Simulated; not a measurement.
# Li4Fe2Si2O8, a composed functional: a self-consistent calculation at fixed positions

Program: an electronic-structure code (development build), plane waves with its own PAW datasets. The cell is strained, with displaced atoms. It was generated, and needn't be a real material.

## Input

Lengths are in Å, energies in eV and positions fractional. Keys for the starting density, mixing and convergence are left out.

```yaml
crystal:
  lattice:
    - [6.265945, -0.164326, 0.152699]
    - [-0.140081, 5.575879, -0.055665]
    - [0.120943, -0.051719, 4.898548]
  atoms:
    - { symbol: Li, position: [0.247465, 0.31695, 0.012795] }
    - { symbol: Li, position: [0.249433, 0.64645, 0.504036] }
    - { symbol: Li, position: [0.768645, 0.332008, 0.993663] }
    - { symbol: Li, position: [0.724478, 0.662553, 0.507556] }
    - { symbol: Fe, position: [0.497675, 0.806903, 0.014814] }
    - { symbol: Fe, position: [0.010044, 0.165344, 0.525277] }
    - { symbol: Si, position: [0.012306, 0.86191, 0.007923] }
    - { symbol: Si, position: [0.476729, 0.166524, 0.512673] }
    - { symbol: O, position: [0.217483, 0.689607, 0.873103] }
    - { symbol: O, position: [0.280555, 0.310198, 0.388625] }
    - { symbol: O, position: [0.788479, 0.686289, 0.906221] }
    - { symbol: O, position: [0.718058, 0.327126, 0.404689] }
    - { symbol: O, position: [0.001216, 0.114364, 0.936652] }
    - { symbol: O, position: [0.501897, 0.869297, 0.409467] }
    - { symbol: O, position: [0.499306, 0.19042, 0.842562] }
    - { symbol: O, position: [0.004731, 0.829763, 0.335955] }
kpoints:
  mp_grid: { grid: [3, 3, 4], shift: [0.0, 0.0, 0.5] }
magnetization:
  spin_polarized: false
scf:
  occupations: { method: fermi_dirac }
  lower_state_search: "off"
hamiltonian:
  pseudopotentials: { kind: paw }
  xc: { exchange: r2scan, correlation: pbe }
basis:
  ecutwfc: 500
```

## Result

- Free energy: -15627.9229 eV per cell, -976.7452 eV per atom (its zero depends on the PAW datasets)
- Energy extrapolated to zero smearing: -15627.8995 eV per cell
- Valence electrons: 100
- k-points at the start of the run: 18
- Spin: not polarised

Electrons near each atom are the smooth valence density's integral over a sphere (radii in Å: Li 1.40, Fe 1.40, Si 1.40, O 0.95). The spheres may overlap, only waves up to 11 Å⁻¹ are summed, and the values aren't ionic charges.

| Atom | Electrons |
|---|---|
| Li 1 | 3.79 |
| Li 2 | 3.73 |
| Li 3 | 3.44 |
| Li 4 | 3.53 |
| Fe 5 | 15.53 |
| Fe 6 | 15.53 |
| Si 7 | 7.31 |
| Si 8 | 6.21 |
| O 9 | 5.82 |
| O 10 | 5.90 |
| O 11 | 5.80 |
| O 12 | 5.77 |
| O 13 | 6.03 |
| O 14 | 5.82 |
| O 15 | 5.84 |
| O 16 | 5.86 |

Long-wave Fourier components of the smooth valence density, as its integral over the cell times exp(-iG·r), in electrons:

| h k l | d, Å | Re | Im |
|---|---|---|---|
| 1 0 0 | 6.254 | 0.23 | -1.93 |
| 0 1 0 | 5.569 | 14.0 | 0.88 |
| 0 0 1 | 4.894 | 0.40 | 0.41 |
| 1 -1 0 | 4.268 | 4.29 | 13.3 |
| 1 1 0 | 4.059 | 2.34 | -16.1 |
| 1 0 1 | 3.948 | -14.3 | 2.72 |
| 1 0 -1 | 3.767 | -14.7 | -0.61 |
| 0 1 -1 | 3.711 | -2.71 | 21.2 |
| 0 1 1 | 3.643 | 1.91 | 20.4 |
| 1 -1 1 | 3.295 | -6.52 | -0.32 |
| 1 1 1 | 3.152 | -6.79 | 0.76 |
| 1 -1 -1 | 3.144 | -6.99 | 1.78 |
| 2 0 0 | 3.127 | 18.8 | -1.47 |
| 1 1 -1 | 3.097 | -5.53 | -1.44 |

This state isn't known to be the ground state.
